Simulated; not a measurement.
# Sr2Cl4O8, a composed functional: a self-consistent calculation at fixed positions

Program: an electronic-structure code (development build), plane waves with its own PAW datasets. The cell matches entry 2207380 of the Crystallography Open Database, at 0.983 times its volume per atom.

## Input

Lengths are in Å, energies in eV and positions fractional. Keys for the starting density, mixing and convergence are left out.

```yaml
crystal:
  lattice:
    - [5.945704, 0.0, 0.0]
    - [2.972852, -6.339489, 0.0]
    - [0.0, 0.0, -5.94451]
  atoms:
    - { symbol: Sr, position: [0.25, 0.5, 0.75] }
    - { symbol: Sr, position: [0.75, 0.5, 0.25] }
    - { symbol: Cl, position: [0.5746, 0.8508, 0.75] }
    - { symbol: Cl, position: [0.9254, 0.1492, 0.75] }
    - { symbol: Cl, position: [0.4254, 0.1492, 0.25] }
    - { symbol: Cl, position: [0.0746, 0.8508, 0.25] }
    - { symbol: O, position: [0.489, 0.7106, 0.8995] }
    - { symbol: O, position: [0.011, 0.2894, 0.8995] }
    - { symbol: O, position: [0.6996, 0.2894, 0.6005] }
    - { symbol: O, position: [0.8004, 0.7106, 0.6005] }
    - { symbol: O, position: [0.511, 0.2894, 0.1005] }
    - { symbol: O, position: [0.989, 0.7106, 0.1005] }
    - { symbol: O, position: [0.3004, 0.7106, 0.3995] }
    - { symbol: O, position: [0.1996, 0.2894, 0.3995] }
kpoints:
  mp_grid: { grid: [4, 3, 3], shift: [0.5, 0.0, 0.5] }
magnetization:
  spin_polarized: false
scf:
  occupations: { method: methfessel_paxton, width: 0.028 }
  lower_state_search: "off"
hamiltonian:
  pseudopotentials: { kind: paw }
  xc: { exchange: { rpbe: 0.72, rpw86: 0.28 }, correlation: lyp }
basis:
  ecutwfc: 420
```

## Result

- Free energy: -16028.3135 eV per cell, -1144.8795 eV per atom (its zero depends on the PAW datasets)
- Energy extrapolated to zero smearing: -16028.3135 eV per cell
- Valence electrons: 96
- k-points at the start of the run: 12
- Spin: not polarised

Electrons near each atom are the smooth valence density's integral over a sphere (radii in Å: Sr 1.40, Cl 1.28, O 0.95). The spheres may overlap, only waves up to 11 Å⁻¹ are summed, and the values aren't ionic charges.

| Atom | Electrons |
|---|---|
| Sr 1 | 8.02 |
| Sr 2 | 8.02 |
| Cl 3 | 7.43 |
| Cl 4 | 7.43 |
| Cl 5 | 7.43 |
| Cl 6 | 7.43 |
| O 7 | 5.81 |
| O 8 | 5.81 |
| O 9 | 5.81 |
| O 10 | 5.81 |
| O 11 | 5.81 |
| O 12 | 5.81 |
| O 13 | 5.81 |
| O 14 | 5.81 |

Long-wave Fourier components of the smooth valence density, as its integral over the cell times exp(-iG·r), in electrons:

| h k l | d, Å | Re | Im |
|---|---|---|---|
| 0 1 0 | 6.340 | -13.3 | 0.00 |
| 1 0 1 | 3.990 | -6.28 | 0.00 |
| 1 0 -1 | 3.990 | 6.28 | 0.00 |
| 1 1 1 | 3.990 | 6.28 | 0.00 |
| 1 1 -1 | 3.990 | -6.28 | 0.00 |
| 0 2 0 | 3.170 | -26.3 | 0.00 |
| 1 2 1 | 2.981 | 26.6 | 0.00 |
| 1 2 -1 | 2.981 | -26.6 | 0.00 |
| 1 -1 1 | 2.981 | -26.6 | 0.00 |
| 1 -1 -1 | 2.981 | 26.6 | 0.00 |
| 2 1 0 | 2.973 | 8.51 | 0.00 |
| 0 0 2 | 2.972 | -11.1 | 0.00 |
| 2 0 0 | 2.692 | 1.43 | 0.00 |
| 2 2 0 | 2.692 | 1.43 | 0.00 |

This state isn't known to be the ground state.
